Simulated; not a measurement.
# O10La3Re2, a composed functional: a self-consistent calculation at fixed positions

Program: an electronic-structure code (development build), plane waves with its own PAW datasets. The cell is strained, with displaced atoms. It was generated, and needn't be a real material.

## Input

Lengths are in Å, energies in eV and positions fractional. Keys for the starting density, mixing and convergence are left out.

```yaml
crystal:
  lattice:
    - [3.976553, 4.012438, 0.079308]
    - [3.761692, -3.796621, 0.062375]
    - [2.878185, 0.069654, -6.184257]
  atoms:
    - { symbol: O, position: [0.676797, 0.67028, 0.52375] }
    - { symbol: O, position: [0.323567, 0.329029, 0.475923] }
    - { symbol: O, position: [0.889631, 0.89688, 0.72875] }
    - { symbol: O, position: [0.086544, 0.086478, 0.278859] }
    - { symbol: La, position: [0.253636, 0.742698, 0.502676] }
    - { symbol: La, position: [0.744839, 0.250421, 0.493285] }
    - { symbol: O, position: [0.395754, 0.87096, 0.791039] }
    - { symbol: O, position: [0.139226, 0.611285, 0.218093] }
    - { symbol: O, position: [0.604435, 0.122649, 0.216305] }
    - { symbol: O, position: [0.870709, 0.401878, 0.79716] }
    - { symbol: La, position: [0.994192, 0.004206, 0.999722] }
    - { symbol: Re, position: [0.636096, 0.634866, 0.832882] }
    - { symbol: Re, position: [0.358433, 0.367443, 0.171427] }
    - { symbol: O, position: [0.657671, 0.63353, 0.093138] }
    - { symbol: O, position: [0.341392, 0.352615, 0.906266] }
kpoints:
  mp_grid: { grid: [4, 4, 3], shift: [0.0, 0.5, 0.5] }
magnetization:
  spin_polarized: false
scf:
  occupations: { method: fermi_dirac }
  lower_state_search: "off"
hamiltonian:
  pseudopotentials: { kind: paw }
  xc: { exchange: r2scan, correlation: pbe }
basis:
  ecutwfc: 500
```

## Result

- Free energy: -46251.8256 eV per cell, -3083.4550 eV per atom (its zero depends on the PAW datasets)
- Energy extrapolated to zero smearing: -46251.7675 eV per cell
- Valence electrons: 123
- k-points at the start of the run: 24
- Spin: not polarised

Electrons near each atom are the smooth valence density's integral over a sphere (radii in Å: O 0.95, La 1.40, Re 1.40). The spheres may overlap, only waves up to 11 Å⁻¹ are summed, and the values aren't ionic charges.

| Atom | Electrons |
|---|---|
| O 1 | 5.79 |
| O 2 | 5.82 |
| O 3 | 5.94 |
| O 4 | 5.87 |
| La 5 | 8.23 |
| La 6 | 8.22 |
| O 7 | 5.79 |
| O 8 | 5.83 |
| O 9 | 5.77 |
| O 10 | 5.83 |
| La 11 | 8.28 |
| Re 12 | 15.26 |
| Re 13 | 14.91 |
| O 14 | 5.89 |
| O 15 | 5.84 |

Long-wave Fourier components of the smooth valence density, as the integral over the cell of the density times exp(-iG·r), in electrons:

| h k l | d, Å | Re | Im |
|---|---|---|---|
| 0 0 1 | 6.236 | 5.66 | -0.53 |
| 1 0 0 | 5.378 | -11.6 | 0.45 |
| 0 1 0 | 5.108 | -12.6 | 0.56 |
| 1 0 1 | 4.878 | -20.3 | 0.18 |
| 0 1 1 | 4.685 | -21.1 | -0.39 |
| 1 -1 0 | 3.900 | 24.9 | 0.95 |
| 1 1 1 | 3.806 | 18.6 | -3.02 |
| 1 0 -1 | 3.568 | 13.9 | 0.74 |
| 1 1 0 | 3.534 | 5.78 | 0.62 |
| 0 1 -1 | 3.481 | 12.9 | 0.15 |
| 1 -1 -1 | 3.311 | 14.7 | -0.27 |
| 1 -1 1 | 3.302 | 15.0 | 0.27 |
| 1 0 2 | 3.148 | -3.16 | 0.80 |
| 0 0 2 | 3.118 | -8.35 | 2.08 |

This state isn't known to be the ground state.
